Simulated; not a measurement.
# O6Ti2Hg2, BLYP: a self-consistent calculation at fixed positions

Program: an electronic-structure code (development build), plane waves with its own PAW datasets. The cell is strained, with displaced atoms. It was generated, and needn't be a real material.

## Input

Lengths are in Å, energies in eV and positions fractional. Keys for the starting density, mixing and convergence are left out.

```yaml
crystal:
  lattice:
    - [2.723966, 4.635231, 0.038656]
    - [-2.693723, 4.61777, -0.101881]
    - [-2.585307, 1.502655, 4.231714]
  atoms:
    - { symbol: O, position: [0.614454, 0.12149, 0.748945] }
    - { symbol: O, position: [0.262396, 0.910375, 0.727372] }
    - { symbol: O, position: [0.830593, 0.513171, 0.732814] }
    - { symbol: O, position: [0.727288, 0.137041, 0.240158] }
    - { symbol: O, position: [0.325451, 0.907602, 0.254988] }
    - { symbol: O, position: [0.171301, 0.455638, 0.286606] }
    - { symbol: Ti, position: [0.009995, 0.99915, 0.017143] }
    - { symbol: Ti, position: [0.50989, 0.971939, 0.534482] }
    - { symbol: Hg, position: [0.271339, 0.492466, 0.749537] }
    - { symbol: Hg, position: [0.716349, 0.51596, 0.239313] }
kpoints:
  mp_grid: { grid: [4, 5, 4], shift: [0.0, 0.0, 0.0] }
magnetization:
  spin_polarized: false
scf:
  occupations: { method: fermi_dirac }
  lower_state_search: "off"
hamiltonian:
  pseudopotentials: { kind: paw }
  xc: blyp
basis:
  ecutwfc: 420
```

## Result

- Free energy: -36110.6091 eV per cell, -3611.0609 eV per atom (its zero depends on the PAW datasets)
- Energy extrapolated to zero smearing: -36110.6091 eV per cell
- Valence electrons: 100
- k-points at the start of the run: 42
- Spin: not polarised

Electrons near each atom are the smooth valence density's integral over a sphere (radii in Å: O 0.95, Ti 1.40, Hg 1.40). The spheres may overlap, only waves up to 11 Å⁻¹ are summed, and the values aren't ionic charges.

| Atom | Electrons |
|---|---|
| O 1 | 5.82 |
| O 2 | 5.83 |
| O 3 | 5.74 |
| O 4 | 5.78 |
| O 5 | 5.80 |
| O 6 | 5.67 |
| Ti 7 | 11.64 |
| Ti 8 | 12.70 |
| Hg 9 | 18.79 |
| Hg 10 | 18.73 |

Long-wave Fourier components of the smooth valence density, as its integral over the cell times exp(-iG·r), in electrons:

| h k l | d, Å | Re | Im |
|---|---|---|---|
| 1 0 0 | 4.461 | -7.94 | -1.53 |
| 1 1 0 | 4.375 | 2.47 | -2.78 |
| 0 1 1 | 4.309 | 0.25 | -0.84 |
| 0 0 1 | 4.308 | -1.26 | 1.04 |
| 0 1 0 | 3.877 | -7.13 | -0.57 |
| 1 1 1 | 3.736 | -5.42 | -4.31 |
| 1 0 -1 | 3.725 | -6.35 | 4.34 |
| 1 0 1 | 2.710 | 29.0 | -0.87 |
| 1 -1 -1 | 2.706 | 24.7 | 1.35 |
| 2 1 0 | 2.688 | 24.3 | -0.32 |
| 1 2 1 | 2.671 | 24.4 | -1.21 |
| 1 1 -1 | 2.667 | 31.0 | 3.56 |
| 0 1 2 | 2.591 | 30.0 | -1.78 |
| 1 -1 0 | 2.349 | -9.65 | -1.40 |

This state isn't known to be the ground state.
